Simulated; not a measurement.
# TeK2Cl6, r2SCAN: a self-consistent calculation at fixed positions

Program: an electronic-structure code (development build), plane waves with its own PAW datasets. The cell is strained, with displaced atoms. It was generated, and needn't be a real material.

## Input

Lengths are in Å, energies in eV and positions fractional. Keys for the starting density, mixing and convergence are left out.

```yaml
crystal:
  lattice:
    - [-0.10163, 6.865192, -0.143989]
    - [7.363539, -0.10163, -0.032039]
    - [3.653609, 3.483597, -5.148981]
  atoms:
    - { symbol: Te, position: [0.002693, 0.996919, 0.970384] }
    - { symbol: K, position: [0.221159, 0.722274, 0.530034] }
    - { symbol: K, position: [0.757141, 0.299207, 0.503188] }
    - { symbol: Cl, position: [0.229506, 0.252761, 0.505409] }
    - { symbol: Cl, position: [0.729158, 0.765319, 0.515785] }
    - { symbol: Cl, position: [0.233472, 0.23452, 0.010812] }
    - { symbol: Cl, position: [0.281041, 0.751563, 0.978027] }
    - { symbol: Cl, position: [0.76162, 0.785242, 0.961062] }
    - { symbol: Cl, position: [0.741317, 0.277996, 0.013793] }
kpoints:
  mp_grid: { grid: [3, 3, 4], shift: [0.5, 0.0, 0.0] }
magnetization:
  spin_polarized: false
scf:
  occupations: { method: gaussian, width: 0.1645 }
  lower_state_search: "off"
hamiltonian:
  pseudopotentials: { kind: paw }
  xc: r2scan
basis:
  ecutwfc: 500
```

## Result

- Free energy: -16592.7931 eV per cell, -1843.6437 eV per atom (its zero depends on the PAW datasets)
- Energy extrapolated to zero smearing: -16592.7931 eV per cell
- Valence electrons: 76
- k-points at the start of the run: 19
- Spin: not polarised

Electrons near each atom are the smooth valence density's integral over a sphere (radii in Å: Te 1.40, K 1.40, Cl 1.28). The spheres may overlap, only waves up to 11 Å⁻¹ are summed, and the values aren't ionic charges.

| Atom | Electrons |
|---|---|
| Te 1 | 13.92 |
| K 2 | 7.78 |
| K 3 | 7.78 |
| Cl 4 | 6.25 |
| Cl 5 | 6.18 |
| Cl 6 | 6.22 |
| Cl 7 | 6.16 |
| Cl 8 | 6.30 |
| Cl 9 | 6.15 |

Long-wave Fourier components of the smooth valence density, as its integral over the cell times exp(-iG·r), in electrons:

| h k l | d, Å | Re | Im |
|---|---|---|---|
| 0 1 1 | 5.979 | 12.2 | 2.22 |
| 0 1 0 | 5.925 | 11.2 | 0.41 |
| 1 0 1 | 5.789 | 11.3 | 1.91 |
| 1 0 0 | 5.571 | 14.3 | 0.08 |
| 1 -1 0 | 5.092 | 9.94 | 0.33 |
| 0 0 1 | 5.058 | 9.47 | 5.76 |
| 1 1 1 | 4.947 | 9.97 | 1.82 |
| 0 2 1 | 3.680 | 12.3 | -0.04 |
| 1 -1 1 | 3.632 | 12.7 | 1.83 |
| 1 1 2 | 3.603 | 12.0 | -0.07 |
| 1 -1 -1 | 3.546 | 13.2 | -1.85 |
| 1 1 0 | 3.474 | 12.6 | -1.54 |
| 2 0 1 | 3.429 | 12.8 | 3.46 |
| 1 -2 0 | 3.133 | 17.6 | 0.85 |

This state isn't known to be the ground state.
